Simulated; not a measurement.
# Na4Tl2As2, PBE: a self-consistent calculation at fixed positions

Program: an electronic-structure code (development build), plane waves with its own PAW datasets. The cell is a known structure type with other elements put in, then strained and with its atoms displaced. It was generated, and needn't be a real material.

## Input

Lengths are in Å, energies in eV and positions fractional. Keys for the starting density, mixing and convergence are left out.

```yaml
crystal:
  lattice:
    - [4.608336, 3.966609, 0.101501]
    - [4.576346, -3.928403, 0.089027]
    - [-0.121167, -0.009474, -5.978848]
  atoms:
    - { symbol: Na, position: [0.733634, 0.978077, 0.73643] }
    - { symbol: Na, position: [0.339234, 0.026934, 0.218013] }
    - { symbol: Na, position: [0.942182, 0.732501, 0.212553] }
    - { symbol: Na, position: [0.050059, 0.298841, 0.804266] }
    - { symbol: Tl, position: [0.519575, 0.489617, 0.001367] }
    - { symbol: Tl, position: [0.494584, 0.451523, 0.479408] }
    - { symbol: As, position: [0.244554, 0.804217, 0.724575] }
    - { symbol: As, position: [0.756912, 0.222785, 0.225035] }
kpoints:
  mp_grid: { grid: [3, 3, 3], shift: [0.5, 0.5, 0.0] }
magnetization:
  spin_polarized: false
scf:
  occupations: { method: fermi_dirac }
  lower_state_search: "off"
hamiltonian:
  pseudopotentials: { kind: paw }
  xc: pbe
basis:
  ecutwfc: 420
```

## Result

- Free energy: -38545.4155 eV per cell, -4818.1769 eV per atom (its zero depends on the PAW datasets)
- Energy extrapolated to zero smearing: -38545.3257 eV per cell
- Valence electrons: 92
- k-points at the start of the run: 14
- Spin: not polarised

Electrons near each atom are the smooth valence density's integral over a sphere (radii in Å: Na 1.40, Tl 1.40, As 1.40). The spheres may overlap, only waves up to 11 Å⁻¹ are summed, and the values aren't ionic charges.

| Atom | Electrons |
|---|---|
| Na 1 | 8.24 |
| Na 2 | 8.25 |
| Na 3 | 8.22 |
| Na 4 | 8.25 |
| Tl 5 | 11.48 |
| Tl 6 | 11.43 |
| As 7 | 13.85 |
| As 8 | 14.22 |

Long-wave Fourier components of the smooth valence density, as its integral over the cell times exp(-iG·r), in electrons:

| h k l | d, Å | Re | Im |
|---|---|---|---|
| 1 0 0 | 6.010 | -10.5 | 2.44 |
| 0 0 1 | 5.975 | 5.57 | -1.54 |
| 0 1 0 | 5.962 | -1.66 | -4.46 |
| 1 1 0 | 4.589 | 28.2 | 2.80 |
| 1 0 -1 | 4.300 | -11.9 | -0.88 |
| 0 1 -1 | 4.273 | 11.0 | -4.50 |
| 1 0 1 | 4.177 | 18.2 | 7.37 |
| 0 1 1 | 4.170 | -12.6 | -0.51 |
| 1 -1 0 | 3.947 | -5.92 | -4.98 |
| 1 1 -1 | 3.714 | -7.07 | -5.34 |
| 1 1 1 | 3.570 | 2.23 | -3.88 |
| 1 -1 -1 | 3.298 | 20.1 | -0.24 |
| 1 -1 1 | 3.289 | -20.0 | 1.22 |
| 2 0 0 | 3.005 | -5.45 | 4.12 |

This state isn't known to be the ground state.
